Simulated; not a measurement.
# Pt4Gd2, r2SCAN: a self-consistent calculation at fixed positions

Program: an electronic-structure code (development build), plane waves with its own PAW datasets. The cell is disordered. It was generated, and needn't be a real material.

## Input

Lengths are in Å, energies in eV and positions fractional. Keys for the starting density, mixing and convergence are left out.

```yaml
crystal:
  lattice:
    - [4.570248, -1.040222, -0.360019]
    - [0.411225, 5.023764, -0.065258]
    - [0.576794, 0.504397, 4.737612]
  atoms:
    - { symbol: Pt, position: [0.145064, 0.1933, 0.066088] }
    - { symbol: Pt, position: [0.405538, 0.443817, 0.406814] }
    - { symbol: Pt, position: [0.811185, 0.038711, 0.457754] }
    - { symbol: Pt, position: [0.299128, 0.959263, 0.486691] }
    - { symbol: Gd, position: [0.910733, 0.522495, 0.678512] }
    - { symbol: Gd, position: [0.547532, 0.861185, 0.991169] }
kpoints:
  mp_grid: { grid: [4, 4, 4], shift: [0.0, 0.5, 0.5] }
magnetization:
  spin_polarized: false
scf:
  occupations: { method: gaussian, width: 0.0111 }
  lower_state_search: standard
hamiltonian:
  pseudopotentials: { kind: paw }
  xc: r2scan
basis:
  ecutwfc: 500
```

## Result

- Free energy: -68823.9018 eV per cell, -11470.6503 eV per atom (its zero depends on the PAW datasets)
- Energy extrapolated to zero smearing: -68823.9016 eV per cell
- Valence electrons: 108
- k-points at the start of the run: 32
- Spin: not polarised

Electrons near each atom are the smooth valence density's integral over a sphere (radii in Å: Pt 1.40, Gd 1.40). The spheres may overlap, only waves up to 11 Å⁻¹ are summed, and the values aren't ionic charges.

| Atom | Electrons |
|---|---|
| Pt 1 | 17.49 |
| Pt 2 | 17.41 |
| Pt 3 | 17.66 |
| Pt 4 | 17.81 |
| Gd 5 | 16.20 |
| Gd 6 | 16.19 |

Long-wave Fourier components of the smooth valence density, as the integral over the cell of the density times exp(-iG·r), in electrons:

| h k l | d, Å | Re | Im |
|---|---|---|---|
| 0 1 0 | 4.963 | 15.1 | -5.84 |
| 0 0 1 | 4.772 | -19.6 | -5.50 |
| 1 0 0 | 4.652 | -3.66 | -8.41 |
| 1 -1 0 | 3.665 | 5.40 | 12.2 |
| 0 1 1 | 3.637 | -6.70 | -8.88 |
| 1 0 1 | 3.387 | -12.2 | 8.12 |
| 1 0 -1 | 3.278 | 10.1 | -11.5 |
| 0 1 -1 | 3.272 | 11.9 | 9.99 |
| 1 1 0 | 3.175 | -12.5 | -13.1 |
| 1 -1 -1 | 2.983 | -5.92 | 29.5 |
| 1 -1 1 | 2.836 | 14.1 | -4.85 |
| 1 1 1 | 2.760 | -13.0 | -27.2 |
| 1 1 -1 | 2.541 | -23.2 | -4.40 |
| 0 2 0 | 2.482 | 22.6 | 6.55 |

This state isn't known to be the ground state. Spin polarisation was switched off, and a magnetic state may lie much lower.
